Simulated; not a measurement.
# HgO2C2, r2SCAN: a self-consistent calculation at fixed positions

Program: an electronic-structure code (development build), plane waves with its own PAW datasets. The cell is a known structure type with other elements put in, at an estimated volume. It was generated, and needn't be a real material.

## Input

Lengths are in Å, energies in eV and positions fractional. Keys for the starting density, mixing and convergence are left out.

```yaml
crystal:
  lattice:
    - [0.0, 3.13676, 0.0]
    - [3.13676, 0.0, 0.0]
    - [1.56838, 1.56838, -5.395545]
  atoms:
    - { symbol: Hg, position: [0.0, 0.0, 0.0] }
    - { symbol: O, position: [0.1387, 0.1387, 0.7226] }
    - { symbol: O, position: [0.8613, 0.8613, 0.2774] }
    - { symbol: C, position: [0.333, 0.333, 0.334] }
    - { symbol: C, position: [0.667, 0.667, 0.666] }
kpoints:
  mp_grid: { grid: [6, 6, 4], shift: [0.5, 0.5, 0.0] }
magnetization:
  spin_polarized: false
scf:
  occupations: { method: fermi_dirac }
  lower_state_search: "off"
hamiltonian:
  pseudopotentials: { kind: paw }
  xc: r2scan
basis:
  ecutwfc: 500
```

## Result

- Free energy: -15437.8775 eV per cell, -3087.5755 eV per atom (its zero depends on the PAW datasets)
- Energy extrapolated to zero smearing: -15437.8258 eV per cell
- Valence electrons: 40
- k-points at the start of the run: 45
- Spin: not polarised

Electrons near each atom are the smooth valence density's integral over a sphere (radii in Å: Hg 1.40, O 0.95, C 1.06). The spheres may overlap, only waves up to 11 Å⁻¹ are summed, and the values aren't ionic charges.

| Atom | Electrons |
|---|---|
| Hg 1 | 21.91 |
| O 2 | 6.33 |
| O 3 | 6.33 |
| C 4 | 2.99 |
| C 5 | 2.99 |

Long-wave Fourier components of the smooth valence density, as its integral over the cell times exp(-iG·r), in electrons:

| h k l | d, Å | Re | Im |
|---|---|---|---|
| 0 0 1 | 5.396 | 11.7 | 0.00 |
| 0 1 0 | 3.012 | 15.9 | 0.00 |
| 0 1 1 | 3.012 | 15.9 | 0.00 |
| 1 0 0 | 3.012 | 15.9 | 0.00 |
| 1 0 1 | 3.012 | 15.9 | 0.00 |
| 0 0 2 | 2.698 | 1.79 | 0.00 |
| 0 1 2 | 2.364 | 6.35 | 0.00 |
| 0 1 -1 | 2.364 | 6.36 | 0.00 |
| 1 0 2 | 2.364 | 6.35 | 0.00 |
| 1 0 -1 | 2.364 | 6.36 | 0.00 |
| 1 1 1 | 2.218 | 18.5 | 0.00 |
| 1 -1 0 | 2.218 | 18.5 | 0.00 |
| 1 1 0 | 2.051 | 5.95 | 0.00 |
| 1 1 2 | 2.051 | 5.95 | 0.00 |

This state isn't known to be the ground state.
